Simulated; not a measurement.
# HfPd3, PBE: a self-consistent calculation at fixed positions

Program: an electronic-structure code (development build), plane waves with its own PAW datasets. The cell is a known structure type with other elements put in, at an estimated volume. It was generated, and needn't be a real material.

## Input

Lengths are in Å, energies in eV and positions fractional. Keys for the starting density, mixing and convergence are left out.

```yaml
crystal:
  lattice:
    - [3.953513, 0.0, 0.0]
    - [0.0, 3.953513, 0.0]
    - [0.0, 0.0, 3.953513]
  atoms:
    - { symbol: Hf, position: [0.0, 0.0, 0.0] }
    - { symbol: Pd, position: [0.0, 0.5, 0.5] }
    - { symbol: Pd, position: [0.5, 0.0, 0.5] }
    - { symbol: Pd, position: [0.5, 0.5, 0.0] }
kpoints:
  mp_grid: { grid: [5, 5, 5], shift: [0.5, 0.5, 0.5] }
magnetization:
  spin_polarized: false
scf:
  occupations: { method: fermi_dirac, width: 0.0853 }
  lower_state_search: "off"
hamiltonian:
  pseudopotentials: { kind: paw }
  xc: pbe
basis:
  ecutwfc: 420
```

## Result

- Free energy: -36643.2572 eV per cell, -9160.8143 eV per atom (its zero depends on the PAW datasets)
- Energy extrapolated to zero smearing: -36643.2416 eV per cell
- Valence electrons: 80
- k-points at the start of the run: 10
- Spin: not polarised

Electrons near each atom are the smooth valence density's integral over a sphere (radii in Å: Hf 1.40, Pd 1.40). The spheres may overlap, only waves up to 11 Å⁻¹ are summed, and the values aren't ionic charges.

| Atom | Electrons |
|---|---|
| Hf 1 | 24.06 |
| Pd 2 | 17.53 |
| Pd 3 | 17.53 |
| Pd 4 | 17.53 |

Long-wave Fourier components of the smooth valence density, as its integral over the cell times exp(-iG·r), in electrons:

| h k l | d, Å | Re | Im |
|---|---|---|---|
| 0 0 1 | 3.954 | 6.26 | 0.00 |
| 0 1 0 | 3.954 | 6.26 | 0.00 |
| 1 0 0 | 3.954 | 6.26 | 0.00 |
| 0 1 1 | 2.796 | 5.55 | 0.00 |
| 0 1 -1 | 2.796 | 5.55 | 0.00 |
| 1 0 1 | 2.796 | 5.55 | 0.00 |
| 1 0 -1 | 2.796 | 5.55 | 0.00 |
| 1 1 0 | 2.796 | 5.55 | 0.00 |
| 1 -1 0 | 2.796 | 5.55 | 0.00 |
| 1 1 1 | 2.283 | 40.4 | 0.00 |
| 1 1 -1 | 2.283 | 40.4 | 0.00 |
| 1 -1 1 | 2.283 | 40.4 | 0.00 |
| 1 -1 -1 | 2.283 | 40.4 | 0.00 |
| 0 0 2 | 1.977 | 33.7 | 0.00 |

This state isn't known to be the ground state.
